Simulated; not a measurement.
# O6HfNa2H6, PBE: a self-consistent calculation at fixed positions

Program: an electronic-structure code (development build), plane waves with its own PAW datasets. The cell matches entry 1522053 of the Crystallography Open Database, at 0.996 times its volume per atom.

## Input

Lengths are in Å, energies in eV and positions fractional. Keys for the starting density, mixing and convergence are left out.

```yaml
crystal:
  lattice:
    - [2.996339, 1.729938, 4.728434]
    - [-2.996339, 1.729938, 4.728434]
    - [0.0, -3.459876, 4.728434]
  atoms:
    - { symbol: O, position: [0.587, 0.866, 0.29] }
    - { symbol: O, position: [0.29, 0.587, 0.866] }
    - { symbol: O, position: [0.866, 0.29, 0.587] }
    - { symbol: O, position: [0.413, 0.134, 0.71] }
    - { symbol: O, position: [0.71, 0.413, 0.134] }
    - { symbol: O, position: [0.134, 0.71, 0.413] }
    - { symbol: Hf, position: [0.5, 0.5, 0.5] }
    - { symbol: Na, position: [0.8323, 0.8324, 0.8323] }
    - { symbol: Na, position: [0.1677, 0.1676, 0.1677] }
    - { symbol: H, position: [0.64, 0.94, 0.37] }
    - { symbol: H, position: [0.37, 0.64, 0.94] }
    - { symbol: H, position: [0.94, 0.37, 0.64] }
    - { symbol: H, position: [0.36, 0.06, 0.63] }
    - { symbol: H, position: [0.63, 0.36, 0.06] }
    - { symbol: H, position: [0.06, 0.63, 0.36] }
kpoints:
  mp_grid: { grid: [4, 4, 4], shift: [0.0, 0.0, 0.0] }
magnetization:
  spin_polarized: false
scf:
  occupations: { method: fermi_dirac }
  lower_state_search: "off"
hamiltonian:
  pseudopotentials: { kind: paw }
  xc: pbe
basis:
  ecutwfc: 420
```

## Result

- Free energy: -22203.6619 eV per cell, -1480.2441 eV per atom (its zero depends on the PAW datasets)
- Energy extrapolated to zero smearing: -22203.6619 eV per cell
- Valence electrons: 86
- k-points at the start of the run: 36
- Spin: not polarised

Electrons near each atom are the smooth valence density's integral over a sphere (radii in Å: O 0.95, Hf 1.40, Na 1.40, H 0.66). The spheres may overlap, only waves up to 11 Å⁻¹ are summed, and the values aren't ionic charges.

| Atom | Electrons |
|---|---|
| O 1 | 5.87 |
| O 2 | 5.87 |
| O 3 | 5.87 |
| O 4 | 5.87 |
| O 5 | 5.87 |
| O 6 | 5.87 |
| Hf 7 | 24.41 |
| Na 8 | 8.37 |
| Na 9 | 8.37 |
| H 10 | 1.02 |
| H 11 | 1.02 |
| H 12 | 1.02 |
| H 13 | 1.02 |
| H 14 | 1.02 |
| H 15 | 1.02 |

Long-wave Fourier components of the smooth valence density, as its integral over the cell times exp(-iG·r), in electrons:

| h k l | d, Å | Re | Im |
|---|---|---|---|
| 0 0 1 | 4.874 | -19.3 | 0.00 |
| 0 1 0 | 4.874 | -19.3 | 0.00 |
| 1 0 0 | 4.874 | -19.3 | 0.00 |
| 1 1 1 | 4.728 | -34.3 | 0.00 |
| 1 1 0 | 4.188 | 15.9 | 0.00 |
| 0 1 1 | 4.188 | 15.9 | 0.00 |
| 1 0 1 | 4.188 | 15.9 | 0.00 |
| 0 1 -1 | 2.996 | 17.0 | 0.00 |
| 1 0 -1 | 2.996 | 17.0 | 0.00 |
| 1 -1 0 | 2.996 | 17.0 | 0.00 |
| 1 1 2 | 2.928 | 7.70 | 0.00 |
| 1 2 1 | 2.928 | 7.69 | 0.00 |
| 2 1 1 | 2.928 | 7.70 | 0.00 |
| 1 1 -1 | 2.553 | -3.84 | 0.00 |

This state isn't known to be the ground state.
